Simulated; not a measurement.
# Zn12Sc, BLYP: a self-consistent calculation at fixed positions

Program: an electronic-structure code (development build), plane waves with its own PAW datasets. The cell is a crystal's, with a point defect. It was generated, and needn't be a real material.

## Input

Lengths are in Å, energies in eV and positions fractional. Keys for the starting density, mixing and convergence are left out.

```yaml
crystal:
  lattice:
    - [0.11582, 0.086945, 4.865552]
    - [4.545035, -4.366034, 2.457534]
    - [4.226581, 4.163401, -2.258927]
  atoms:
    - { symbol: Zn, position: [0.516572, 0.012355, 0.491818] }
    - { symbol: Zn, position: [0.500747, 0.485266, 0.017739] }
    - { symbol: Zn, position: [0.97946, 0.014291, 0.490839] }
    - { symbol: Zn, position: [0.035095, 0.479902, 0.016545] }
    - { symbol: Zn, position: [0.974055, 0.013905, 0.026636] }
    - { symbol: Sc, position: [0.001723, 0.37462, 0.372821] }
    - { symbol: Zn, position: [0.337717, 0.642276, 0.38914] }
    - { symbol: Zn, position: [0.992822, 0.635796, 0.655225] }
    - { symbol: Zn, position: [0.649115, 0.340351, 0.634839] }
    - { symbol: Zn, position: [0.548046, 0.767909, 0.799626] }
    - { symbol: Zn, position: [0.294554, 0.237857, 0.772203] }
    - { symbol: Zn, position: [0.502961, 0.250263, 0.217153] }
    - { symbol: Zn, position: [0.758152, 0.762023, 0.176041] }
kpoints:
  mp_grid: { grid: [4, 3, 3], shift: [0.5, 0.5, 0.5] }
magnetization:
  spin_polarized: false
scf:
  occupations: { method: fermi_dirac }
  lower_state_search: "off"
hamiltonian:
  pseudopotentials: { kind: paw }
  xc: blyp
basis:
  ecutwfc: 420
```

## Result

- Free energy: -42077.9305 eV per cell, -3236.7639 eV per atom (its zero depends on the PAW datasets)
- Energy extrapolated to zero smearing: -42077.8593 eV per cell
- Valence electrons: 155
- k-points at the start of the run: 18
- Spin: not polarised

Electrons near each atom are the smooth valence density's integral over a sphere (radii in Å: Zn 1.40, Sc 1.40). The spheres may overlap, only waves up to 11 Å⁻¹ are summed, and the values aren't ionic charges.

| Atom | Electrons |
|---|---|
| Zn 1 | 11.67 |
| Zn 2 | 11.96 |
| Zn 3 | 11.65 |
| Zn 4 | 12.02 |
| Zn 5 | 11.03 |
| Sc 6 | 10.08 |
| Zn 7 | 11.51 |
| Zn 8 | 11.56 |
| Zn 9 | 11.58 |
| Zn 10 | 11.55 |
| Zn 11 | 11.64 |
| Zn 12 | 11.96 |
| Zn 13 | 11.68 |

Long-wave Fourier components of the smooth valence density, as its integral over the cell times exp(-iG·r), in electrons:

| h k l | d, Å | Re | Im |
|---|---|---|---|
| 0 1 0 | 6.290 | -12.8 | -4.46 |
| 0 0 1 | 5.996 | -5.60 | -1.18 |
| 0 1 1 | 4.378 | -13.0 | 1.55 |
| 1 1 0 | 4.338 | -6.29 | 12.2 |
| 0 1 -1 | 4.303 | -12.8 | 2.89 |
| 1 0 0 | 4.300 | -5.07 | 5.19 |
| 1 1 -1 | 4.166 | -11.6 | 5.95 |
| 1 0 -1 | 4.165 | -2.97 | 4.93 |
| 0 2 0 | 3.145 | 1.56 | -1.22 |
| 1 2 0 | 3.120 | 13.4 | -7.63 |
| 1 1 1 | 3.096 | 4.01 | -7.46 |
| 1 -1 0 | 3.077 | 10.8 | 1.41 |
| 1 0 1 | 3.069 | 4.65 | -0.09 |
| 1 2 -1 | 3.041 | 10.4 | -6.42 |

This state isn't known to be the ground state.
